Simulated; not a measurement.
# NiAgO2, HSE06: a self-consistent calculation at fixed positions

Program: an electronic-structure code (development build), plane waves with its own PAW datasets. The cell is strained, with displaced atoms. It was generated, and needn't be a real material.

## Input

Lengths are in Å, energies in eV and positions fractional. Keys for the starting density, mixing and convergence are left out.

```yaml
crystal:
  lattice:
    - [2.839249, -0.044409, -0.034548]
    - [-1.458084, 2.531801, 0.019658]
    - [-0.046341, -1.667326, 6.083789]
  atoms:
    - { symbol: Ni, position: [0.504864, 0.959786, 0.489496] }
    - { symbol: Ag, position: [0.005906, 0.922902, 0.97538] }
    - { symbol: O, position: [0.137149, 0.293227, 0.390398] }
    - { symbol: O, position: [0.938034, 0.755843, 0.634831] }
kpoints:
  mp_grid: { grid: [5, 5, 2], shift: [0, 0, 0] }
magnetization:
  spin_polarized: false
scf:
  occupations: { method: gaussian, width: 0.0369 }
hamiltonian:
  pseudopotentials: { kind: paw }
  xc: hse06
basis:
  ecutwfc: 420
```

## Result

The hybrid ran on the mesh above. Its free energy and density were then corrected to a 7×7×3 mesh, by adding the change that a PBE run showed between the two meshes.

- Free energy: -14560.7807 eV per cell, -3640.1952 eV per atom (its zero depends on the PAW datasets)
- Valence electrons: 49
- k-points at the start of the run: 26
- Spin: not polarised

Electrons near each atom are the smooth valence density's integral over a sphere (radii in Å: Ni 1.38, Ag 1.40, O 0.95). The spheres may overlap, only waves up to 11 Å⁻¹ are summed, and the values aren't ionic charges.

| Atom | Electrons |
|---|---|
| Ni 1 | 20.09 |
| Ag 2 | 18.09 |
| O 3 | 5.94 |
| O 4 | 5.80 |

Long-wave Fourier components of the smooth valence density, as its integral over the cell times exp(-iG·r), in electrons:

| h k l | d, Å | Re | Im |
|---|---|---|---|
| 0 0 1 | 6.084 | -7.74 | 2.16 |
| 0 0 2 | 3.042 | 25.8 | 5.62 |
| 1 -1 0 | 2.487 | 1.43 | -2.27 |
| 0 1 -1 | 2.485 | 4.21 | 0.81 |
| 0 1 0 | 2.420 | 20.1 | 7.96 |
| 1 0 0 | 2.410 | 4.43 | -1.48 |
| 1 -1 1 | 2.401 | 23.2 | -6.63 |
| 1 0 -1 | 2.367 | 20.6 | -2.89 |
| 1 -1 -1 | 2.215 | 11.5 | -9.85 |
| 0 1 -2 | 2.197 | 13.7 | 3.00 |
| 1 0 1 | 2.133 | 13.9 | 3.48 |
| 0 1 1 | 2.069 | -6.89 | 2.81 |
| 1 0 -2 | 2.046 | -5.86 | -0.95 |
| 1 -1 2 | 2.044 | -7.14 | 1.03 |

This state isn't known to be the ground state.
